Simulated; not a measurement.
# Sr2F8Cu2, PBE: a self-consistent calculation at fixed positions

Program: an electronic-structure code (development build), plane waves with its own PAW datasets. The cell is strained, with displaced atoms. It was generated, and needn't be a real material.

## Input

Lengths are in Å, energies in eV and positions fractional. Keys for the starting density, mixing and convergence are left out.

```yaml
crystal:
  lattice:
    - [-0.231089, 5.752652, -0.166598]
    - [5.819957, -0.231089, -0.029625]
    - [2.822448, 2.918315, -5.482924]
  atoms:
    - { symbol: Sr, position: [0.253377, 0.271187, 0.4764] }
    - { symbol: Sr, position: [0.719743, 0.736393, 0.50395] }
    - { symbol: F, position: [0.776684, 0.285654, 0.758338] }
    - { symbol: F, position: [0.279923, 0.464968, 0.737333] }
    - { symbol: F, position: [0.465637, 0.949537, 0.765291] }
    - { symbol: F, position: [0.97081, 0.765286, 0.75876] }
    - { symbol: F, position: [0.714688, 0.534533, 0.229215] }
    - { symbol: F, position: [0.247618, 0.720543, 0.23956] }
    - { symbol: F, position: [0.075853, 0.237058, 0.230809] }
    - { symbol: F, position: [0.544471, 0.06226, 0.254261] }
    - { symbol: Cu, position: [0.486854, 0.018044, 0.987206] }
    - { symbol: Cu, position: [0.005937, 0.482009, 0.990387] }
kpoints:
  mp_grid: { grid: [4, 4, 4], shift: [0.5, 0.0, 0.5] }
magnetization:
  spin_polarized: false
scf:
  occupations: { method: fermi_dirac }
  lower_state_search: "off"
hamiltonian:
  pseudopotentials: { kind: paw }
  xc: pbe
basis:
  ecutwfc: 420
```

## Result

- Free energy: -26814.6682 eV per cell, -2234.5557 eV per atom (its zero depends on the PAW datasets)
- Energy extrapolated to zero smearing: -26814.5380 eV per cell
- Valence electrons: 114
- k-points at the start of the run: 32
- Spin: not polarised

Electrons near each atom are the smooth valence density's integral over a sphere (radii in Å: Sr 1.40, F 0.96, Cu 1.40). The spheres may overlap, only waves up to 11 Å⁻¹ are summed, and the values aren't ionic charges.

| Atom | Electrons |
|---|---|
| Sr 1 | 8.04 |
| Sr 2 | 7.98 |
| F 3 | 6.76 |
| F 4 | 6.76 |
| F 5 | 6.74 |
| F 6 | 6.70 |
| F 7 | 6.72 |
| F 8 | 6.77 |
| F 9 | 6.71 |
| F 10 | 6.69 |
| Cu 11 | 19.93 |
| Cu 12 | 19.19 |

Long-wave Fourier components of the smooth valence density, as the integral over the cell of the density times exp(-iG·r), in electrons:

| h k l | d, Å | Re | Im |
|---|---|---|---|
| 0 0 1 | 5.378 | 22.1 | 1.49 |
| 1 0 1 | 5.186 | -0.11 | 0.35 |
| 0 1 1 | 5.138 | -1.37 | -3.23 |
| 0 1 0 | 5.080 | -3.56 | -4.21 |
| 1 0 0 | 4.939 | -3.31 | -3.68 |
| 1 -1 0 | 4.253 | -34.0 | 0.64 |
| 1 1 1 | 3.924 | -33.2 | -2.74 |
| 1 -1 1 | 3.392 | -40.4 | -6.89 |
| 1 -1 -1 | 3.283 | -40.2 | 1.88 |
| 1 1 2 | 3.248 | -39.7 | -7.88 |
| 1 0 2 | 3.123 | 1.33 | -2.23 |
| 1 1 0 | 3.098 | -39.9 | -1.19 |
| 0 1 2 | 3.069 | 1.78 | 1.22 |
| 0 1 -1 | 3.032 | 3.26 | -3.47 |

This state isn't known to be the ground state.
